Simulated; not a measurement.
# HSnGa5CaAs4, r2SCAN: a self-consistent calculation at fixed positions

Program: an electronic-structure code (development build), plane waves with its own PAW datasets. The cell is a stack of two films. It was generated, and needn't be a real material.

## Input

Lengths are in Å, energies in eV and positions fractional. Keys for the starting density, mixing and convergence are left out.

```yaml
crystal:
  lattice:
    - [3.989921, 0.027933, -0.019122]
    - [2.019149, 3.591674, -0.035687]
    - [-0.083235, -0.131311, 17.920167]
  atoms:
    - { symbol: H, position: [0.939315, 0.851932, 0.053791] }
    - { symbol: Sn, position: [0.566599, 0.591388, 0.204026] }
    - { symbol: Ga, position: [0.882074, 0.953296, 0.237683] }
    - { symbol: Ca, position: [0.298094, 0.230548, 0.052258] }
    - { symbol: Ga, position: [0.038408, 0.00513, 0.373726] }
    - { symbol: Ga, position: [0.345691, 0.343499, 0.559916] }
    - { symbol: Ga, position: [0.745506, 0.642186, 0.713785] }
    - { symbol: Ga, position: [0.06708, 0.059235, 0.871044] }
    - { symbol: As, position: [0.280867, 0.394043, 0.446759] }
    - { symbol: As, position: [0.717108, 0.576148, 0.601326] }
    - { symbol: As, position: [0.943763, 0.037914, 0.764911] }
    - { symbol: As, position: [0.447449, 0.271414, 0.926181] }
kpoints:
  mp_grid: { grid: [5, 5, 1], shift: [0.0, 0.0, 0.0] }
magnetization:
  spin_polarized: false
scf:
  occupations: { method: fermi_dirac, width: 0.0249 }
  lower_state_search: "off"
hamiltonian:
  pseudopotentials: { kind: paw }
  xc: r2scan
basis:
  ecutwfc: 500
```

## Result

- Free energy: -46282.2927 eV per cell, -3856.8577 eV per atom (its zero depends on the PAW datasets)
- Energy extrapolated to zero smearing: -46282.2889 eV per cell
- Valence electrons: 150
- k-points at the start of the run: 13
- Spin: not polarised

Electrons near each atom are the smooth valence density's integral over a sphere (radii in Å: H 0.66, Sn 1.40, Ga 1.40, Ca 1.40, As 1.40). The spheres may overlap, only waves up to 11 Å⁻¹ are summed, and the values aren't ionic charges.

| Atom | Electrons |
|---|---|
| H 1 | 0.65 |
| Sn 2 | 12.54 |
| Ga 3 | 12.45 |
| Ca 4 | 8.61 |
| Ga 5 | 11.82 |
| Ga 6 | 12.69 |
| Ga 7 | 12.59 |
| Ga 8 | 12.73 |
| As 9 | 14.39 |
| As 10 | 14.69 |
| As 11 | 14.67 |
| As 12 | 14.37 |

Long-wave Fourier components of the smooth valence density, as its integral over the cell times exp(-iG·r), in electrons:

| h k l | d, Å | Re | Im |
|---|---|---|---|
| 0 0 1 | 17.918 | -11.1 | 13.2 |
| 0 0 2 | 8.959 | -8.06 | 4.94 |
| 0 0 3 | 5.973 | -8.80 | 14.1 |
| 0 0 4 | 4.479 | 3.22 | 14.0 |
| 0 0 5 | 3.584 | 17.0 | 1.97 |
| 0 1 0 | 3.577 | 1.10 | -17.6 |
| 0 1 -1 | 3.518 | 15.5 | -4.11 |
| 1 1 0 | 3.505 | 10.1 | 7.35 |
| 0 1 1 | 3.498 | 27.4 | -11.3 |
| 1 0 0 | 3.464 | 5.81 | 0.25 |
| 1 1 -1 | 3.450 | -5.57 | 7.99 |
| 1 1 1 | 3.430 | 16.7 | -8.61 |
| 1 0 -1 | 3.402 | 6.35 | -4.41 |
| 1 0 1 | 3.401 | -11.6 | 2.36 |

This state isn't known to be the ground state.
